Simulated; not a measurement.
# S2, PBEsol: a self-consistent calculation at fixed positions

Program: an electronic-structure code (development build), plane waves with its own PAW datasets. The system is an isolated atom, molecule or cluster in a periodic box.

## Input

Lengths are in Å, energies in eV and positions fractional. Keys for the starting density, mixing and convergence are left out.

```yaml
crystal:
  lattice:
    - [10.559421, 0.0, 0.0]
    - [0.0, 9.052867, 0.0]
    - [0.0, 0.0, 10.746389]
  atoms:
    - { symbol: S, position: [0.498866, 0.383042, 0.055638] }
    - { symbol: S, position: [0.709473, 0.312709, 0.936155] }
kpoints:
  mp_grid: { grid: [1, 1, 1], shift: [0.0, 0.0, 0.0] }
magnetization:
  spin_polarized: false
scf:
  occupations: { method: fermi_dirac }
  lower_state_search: "off"
hamiltonian:
  pseudopotentials: { kind: paw }
  xc: pbesol
basis:
  ecutwfc: 420
```

## Result

- Free energy: -1765.1546 eV per cell, -882.5773 eV per atom (its zero depends on the PAW datasets)
- Energy extrapolated to zero smearing: -1765.0159 eV per cell
- Valence electrons: 12
- k-points at the start of the run: 1
- Spin: not polarised

Electrons near each atom are the smooth valence density's integral over a sphere (radii in Å: S 1.32). The spheres may overlap, only waves up to 11 Å⁻¹ are summed, and the values aren't ionic charges.

| Atom | Electrons |
|---|---|
| S 1 | 4.72 |
| S 2 | 4.72 |

Long-wave Fourier components of the smooth valence density, as its integral over the cell times exp(-iG·r), in electrons:

| h k l | d, Å | Re | Im |
|---|---|---|---|
| 0 0 1 | 10.746 | 10.4 | 0.27 |
| 1 0 0 | 10.559 | -7.03 | 5.39 |
| 0 1 0 | 9.053 | -6.09 | -8.63 |
| 1 0 1 | 7.532 | -8.03 | 5.84 |
| 1 0 -1 | 7.532 | -4.21 | 3.41 |
| 0 1 1 | 6.924 | -4.66 | -6.97 |
| 0 1 -1 | 6.924 | -5.94 | -7.97 |
| 1 1 0 | 6.873 | 8.69 | 2.70 |
| 1 -1 0 | 6.873 | -0.26 | -6.49 |
| 1 1 1 | 5.790 | 8.81 | 2.99 |
| 1 1 -1 | 5.790 | 6.25 | 1.77 |
| 1 -1 1 | 5.790 | -0.11 | -8.20 |
| 1 -1 -1 | 5.790 | -0.20 | -3.03 |
| 0 0 2 | 5.373 | 6.63 | 0.34 |

This state isn't known to be the ground state.
